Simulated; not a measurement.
# O4Fe2H2, PBE +U with spin-orbit coupling: a self-consistent calculation at fixed positions

Program: an electronic-structure code (development build), plane waves with its own PAW datasets. The cell matches entry 1527237 of the Crystallography Open Database, at 1.002 times its volume per atom.

## Input

Lengths are in Å, energies in eV and positions fractional. Keys for the starting density, mixing and convergence are left out.

```yaml
crystal:
  lattice:
    - [1.54129958, 6.25527427, 0.0]
    - [1.54129958, -6.25527427, 0.0]
    - [0.0, 0.0, -3.87326583]
  atoms:
    - { symbol: O, position: [0.074, 0.926, 0.718] }
    - { symbol: O, position: [0.926, 0.074, 0.218] }
    - { symbol: O, position: [0.294, 0.706, 0.736] }
    - { symbol: O, position: [0.706, 0.294, 0.236] }
    - { symbol: Fe, position: [0.678, 0.322, 0.75], spin: 4, spin_axis: [0.0, 0.0, -1.0] }
    - { symbol: Fe, position: [0.322, 0.678, 0.25], spin: 4, spin_axis: [0.0, 0.0, -1.0] }
    - { symbol: H, position: [0.523, 0.477, 0.542] }
    - { symbol: H, position: [0.477, 0.523, 0.042] }
kpoints:
  mp_grid: { grid: [6, 6, 5], shift: [0.5, 0.5, 0.5] }
magnetization:
  noncollinear: true
  spin_orbit: true
scf:
  occupations: { method: gaussian, width: 0.0363 }
hamiltonian:
  pseudopotentials: { kind: paw_fr }
  xc: pbe
  hubbard:
    projectors: all-electron-ortho-atomic
    sites: [{ species: Fe, l: d, u_eff: 2.49 }]
total_charge: 1
basis:
  ecutwfc: 420
```

## Result

- Free energy: -11259.8438 eV per cell, -1407.4805 eV per atom (its zero depends on the PAW datasets)
- Energy extrapolated to zero smearing: -11259.8433 eV per cell
- Valence electrons: 57
- k-points at the start of the run: 48
- Spin: spinor wavefunctions
- Total spin moment of the cell: about (0.0, 0.0, 0.0) μB

Electrons near each atom are the smooth valence density's integral over a sphere (radii in Å: O 0.95, Fe 1.40, H 0.66). The spheres may overlap, only waves up to 11 Å⁻¹ are summed, and the values aren't ionic charges. The spin moments are the program's own, under a smooth weight round each atom that overlaps its neighbours', so an atom can show some of a neighbour's spin and they needn't add up to the total.

| Atom | Electrons | Spin moment (x, y, z), μB |
|---|---|---|
| O 1 | 5.42 | 0.00, 0.47, 0.00 |
| O 2 | 5.42 | 0.00, -0.47, 0.00 |
| O 3 | 5.61 | 0.00, -0.12, 0.00 |
| O 4 | 5.61 | 0.00, 0.12, 0.00 |
| Fe 5 | 15.68 | 0.00, 3.68, 0.02 |
| Fe 6 | 15.68 | 0.00, -3.68, 0.02 |
| H 7 | 0.35 | 0.00, 0.16, 0.00 |
| H 8 | 0.35 | 0.00, -0.16, 0.00 |

Eigenvalues of the Hubbard occupation matrices (spin and orbital together):

- Fe 5 3d: 0.10 0.16 0.17 0.27 0.30 0.88 0.97 0.99 0.99 1.00
- Fe 6 3d: 0.10 0.16 0.17 0.27 0.30 0.88 0.97 0.99 0.99 1.00

Long-wave Fourier components of the smooth valence density, as its integral over the cell times exp(-iG·r), in electrons:

| h k l | d, Å | Re | Im |
|---|---|---|---|
| 1 -1 0 | 6.255 | -19.0 | 0.00 |
| 1 -1 1 | 3.293 | 20.7 | 1.36 |
| 1 -1 -1 | 3.293 | -20.7 | 1.36 |
| 2 -2 0 | 3.128 | -3.12 | 0.00 |
| 1 0 0 | 2.993 | -5.04 | 0.00 |
| 0 1 0 | 2.993 | -5.04 | 0.00 |
| 2 -1 0 | 2.479 | 25.6 | 0.00 |
| 1 -2 0 | 2.479 | 25.6 | 0.00 |
| 2 -2 1 | 2.433 | -5.34 | 2.38 |
| 2 -2 -1 | 2.433 | 5.34 | 2.38 |
| 1 0 1 | 2.368 | -7.09 | 1.17 |
| 1 0 -1 | 2.368 | 7.09 | 1.17 |
| 0 1 1 | 2.368 | 7.09 | -1.17 |
| 0 1 -1 | 2.368 | -7.09 | -1.17 |

This state isn't known to be the ground state.
